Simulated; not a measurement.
# F8Zn2Sr2, r2SCAN: a self-consistent calculation at fixed positions

Program: an electronic-structure code (development build), plane waves with its own PAW datasets. The cell is strained, with displaced atoms. It was generated, and needn't be a real material.

## Input

Lengths are in Å, energies in eV and positions fractional. Keys for the starting density, mixing and convergence are left out.

```yaml
crystal:
  lattice:
    - [0.010145, 5.303842, 0.009361]
    - [5.303388, 0.010145, -0.005939]
    - [2.66312, 2.646979, -5.67087]
  atoms:
    - { symbol: F, position: [0.212728, 0.35003, 0.825377] }
    - { symbol: F, position: [0.040476, 0.156318, 0.337804] }
    - { symbol: F, position: [0.92129, 0.813758, 0.869279] }
    - { symbol: F, position: [0.576442, 0.460722, 0.361384] }
    - { symbol: F, position: [0.454605, 0.923579, 0.715668] }
    - { symbol: F, position: [0.699217, 0.069099, 0.148176] }
    - { symbol: F, position: [0.769696, 0.428124, 0.65994] }
    - { symbol: F, position: [0.153966, 0.727229, 0.177603] }
    - { symbol: Zn, position: [0.984487, 0.009642, 0.006963] }
    - { symbol: Zn, position: [0.754252, 0.207431, 0.500754] }
    - { symbol: Sr, position: [0.510819, 0.516484, 0.983786] }
    - { symbol: Sr, position: [0.287278, 0.740389, 0.495962] }
kpoints:
  mp_grid: { grid: [4, 4, 3], shift: [0.0, 0.5, 0.5] }
magnetization:
  spin_polarized: false
scf:
  occupations: { method: fermi_dirac }
  lower_state_search: "off"
hamiltonian:
  pseudopotentials: { kind: paw }
  xc: r2scan
basis:
  ecutwfc: 500
```

## Result

- Free energy: -20253.3531 eV per cell, -1687.7794 eV per atom (its zero depends on the PAW datasets)
- Energy extrapolated to zero smearing: -20253.3531 eV per cell
- Valence electrons: 100
- k-points at the start of the run: 24
- Spin: not polarised

Electrons near each atom are the smooth valence density's integral over a sphere (radii in Å: F 0.96, Zn 1.40, Sr 1.40). The spheres may overlap, only waves up to 11 Å⁻¹ are summed, and the values aren't ionic charges.

| Atom | Electrons |
|---|---|
| F 1 | 6.81 |
| F 2 | 6.91 |
| F 3 | 6.83 |
| F 4 | 6.81 |
| F 5 | 6.80 |
| F 6 | 6.96 |
| F 7 | 6.78 |
| F 8 | 6.76 |
| Zn 9 | 13.73 |
| Zn 10 | 13.38 |
| Sr 11 | 8.12 |
| Sr 12 | 8.09 |

Long-wave Fourier components of the smooth valence density, as the integral over the cell of the density times exp(-iG·r), in electrons:

| h k l | d, Å | Re | Im |
|---|---|---|---|
| 0 0 1 | 5.673 | 1.69 | 1.03 |
| 1 0 0 | 4.811 | 5.71 | 8.29 |
| 0 1 1 | 4.809 | 5.78 | 6.39 |
| 0 1 0 | 4.800 | 6.14 | -5.00 |
| 1 0 1 | 4.798 | 11.3 | -9.07 |
| 1 1 1 | 3.757 | -0.17 | -2.11 |
| 1 -1 0 | 3.743 | -0.58 | 4.61 |
| 1 1 0 | 3.134 | 30.8 | 2.04 |
| 1 1 2 | 3.131 | 28.7 | 2.35 |
| 1 -1 -1 | 3.130 | 21.1 | 1.77 |
| 1 -1 1 | 3.118 | 27.3 | 0.85 |
| 1 0 -1 | 3.084 | 9.54 | -2.75 |
| 0 1 2 | 3.082 | 8.25 | -9.44 |
| 0 1 -1 | 3.076 | 9.92 | 13.4 |

This state isn't known to be the ground state.
